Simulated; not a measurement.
# Ti2Si4, r2SCAN +U: a self-consistent calculation at fixed positions

Program: an electronic-structure code (development build), plane waves with its own PAW datasets. The cell matches entry 1009012 of the Crystallography Open Database, at 1.014 times its volume per atom.

## Input

Lengths are in Å, energies in eV and positions fractional. Keys for the starting density, mixing and convergence are left out.

```yaml
crystal:
  lattice:
    - [2.22436602, 2.40068771, 9.12050348]
    - [-2.22436602, 2.40068771, 0.0]
    - [2.22436602, 2.40068771, 0.0]
  atoms:
    - { symbol: Ti, position: [0.0, 0.0, 0.0], spin: 1.0 }
    - { symbol: Ti, position: [0.5, 0.5, 0.0], spin: -1.0 }
    - { symbol: Si, position: [0.322, 0.0, 0.678], spin: 0.0 }
    - { symbol: Si, position: [0.822, 0.5, 0.678], spin: 0.0 }
    - { symbol: Si, position: [0.178, 0.5, 0.322], spin: 0.0 }
    - { symbol: Si, position: [0.678, 0.0, 0.322], spin: 0.0 }
kpoints:
  mp_grid: { grid: [2, 6, 6], shift: [0.0, 0.5, 0.5] }
magnetization:
  spin_polarized: true
scf:
  occupations: { method: methfessel_paxton, width: 0.0651 }
hamiltonian:
  pseudopotentials: { kind: paw }
  xc: r2scan
  hubbard:
    projectors: all-electron-ortho-atomic
    sites: [{ species: Ti, l: d, u_eff: 5.85 }]
basis:
  ecutwfc: 500
```

## Result

- Free energy: -7556.3473 eV per cell, -1259.3912 eV per atom (its zero depends on the PAW datasets)
- Energy extrapolated to zero smearing: -7556.3472 eV per cell
- Valence electrons: 40
- k-points at the start of the run: 36
- Spin: collinear
- Total spin moment of the cell: about 0.0 μB

Electrons near each atom are the smooth valence density's integral over a sphere (radii in Å: Ti 1.40, Si 1.40). The spheres may overlap, only waves up to 11 Å⁻¹ are summed, and the values aren't ionic charges. The spin moments are the program's own, from other spheres that don't overlap.

| Atom | Electrons | Spin moment, μB |
|---|---|---|
| Ti 1 | 10.76 | 1.52 |
| Ti 2 | 10.76 | -1.52 |
| Si 3 | 3.37 | 0.07 |
| Si 4 | 3.37 | -0.07 |
| Si 5 | 3.37 | -0.07 |
| Si 6 | 3.37 | 0.07 |

Long-wave Fourier components of the smooth valence density, as its integral over the cell times exp(-iG·r), in electrons:

| h k l | d, Å | Re | Im |
|---|---|---|---|
| 2 0 0 | 4.560 | 12.9 | 0.00 |
| 2 0 1 | 3.072 | 12.8 | 0.00 |
| 0 0 1 | 3.072 | 12.8 | 0.00 |
| 1 1 0 | 3.072 | 12.8 | 0.00 |
| 1 -1 0 | 3.072 | 12.8 | 0.00 |
| 1 1 1 | 2.401 | 13.4 | 0.00 |
| 4 0 0 | 2.280 | 11.0 | 0.00 |
| 3 1 0 | 2.224 | 11.8 | 0.00 |
| 3 -1 0 | 2.224 | 11.8 | 0.00 |
| 4 0 1 | 2.224 | 11.7 | 0.00 |
| 2 0 -1 | 2.224 | 11.8 | 0.00 |
| 1 -1 1 | 2.224 | 11.8 | 0.00 |
| 1 -1 -1 | 2.124 | 10.2 | 0.00 |
| 3 1 1 | 2.124 | 10.1 | 0.00 |

This state isn't known to be the ground state.
